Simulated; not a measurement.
# Sb, PBE: a self-consistent calculation at fixed positions

Program: an electronic-structure code (development build), plane waves with its own PAW datasets. The system is an isolated atom, molecule or cluster in a periodic box.

## Input

Lengths are in Å, energies in eV and positions fractional. Keys for the starting density, mixing and convergence are left out.

```yaml
crystal:
  lattice:
    - [9.466274, 0.0, 0.0]
    - [0.0, 11.152103, 0.0]
    - [0.0, 0.0, 11.255016]
  atoms:
    - { symbol: Sb, position: [0.431493, 0.076374, 0.13372] }
kpoints:
  mp_grid: { grid: [1, 1, 1], shift: [0.0, 0.0, 0.0] }
magnetization:
  spin_polarized: false
scf:
  occupations: { method: cold, width: 0.1565 }
  lower_state_search: "off"
hamiltonian:
  pseudopotentials: { kind: paw }
  xc: pbe
basis:
  ecutwfc: 420
```

## Result

- Free energy: -6480.5122 eV per cell, -6480.5122 eV per atom (its zero depends on the PAW datasets)
- Energy extrapolated to zero smearing: -6480.4608 eV per cell
- Valence electrons: 15
- k-points at the start of the run: 1
- Spin: not polarised

Electrons near each atom are the smooth valence density's integral over a sphere (radii in Å: Sb 1.40). The spheres may overlap, only waves up to 11 Å⁻¹ are summed, and the values aren't ionic charges.

| Atom | Electrons |
|---|---|
| Sb 1 | 12.79 |

Long-wave Fourier components of the smooth valence density, as its integral over the cell times exp(-iG·r), in electrons:

| h k l | d, Å | Re | Im |
|---|---|---|---|
| 0 0 1 | 11.255 | 9.52 | -10.6 |
| 0 1 0 | 11.152 | 12.6 | -6.58 |
| 1 0 0 | 9.466 | -12.7 | -5.84 |
| 0 1 1 | 7.922 | 3.37 | -13.2 |
| 0 1 -1 | 7.922 | 12.7 | 4.80 |
| 1 0 1 | 7.245 | -12.3 | 5.32 |
| 1 0 -1 | 7.245 | -3.95 | -12.8 |
| 1 1 0 | 7.217 | -13.3 | 0.66 |
| 1 -1 0 | 7.217 | -8.19 | -10.5 |
| 1 1 1 | 6.075 | -8.04 | 9.92 |
| 1 1 -1 | 6.075 | -8.98 | -9.08 |
| 1 -1 1 | 6.075 | -12.7 | -0.90 |
| 1 -1 -1 | 6.075 | 2.28 | -12.6 |
| 0 0 2 | 5.628 | -1.36 | -12.4 |

This state isn't known to be the ground state.
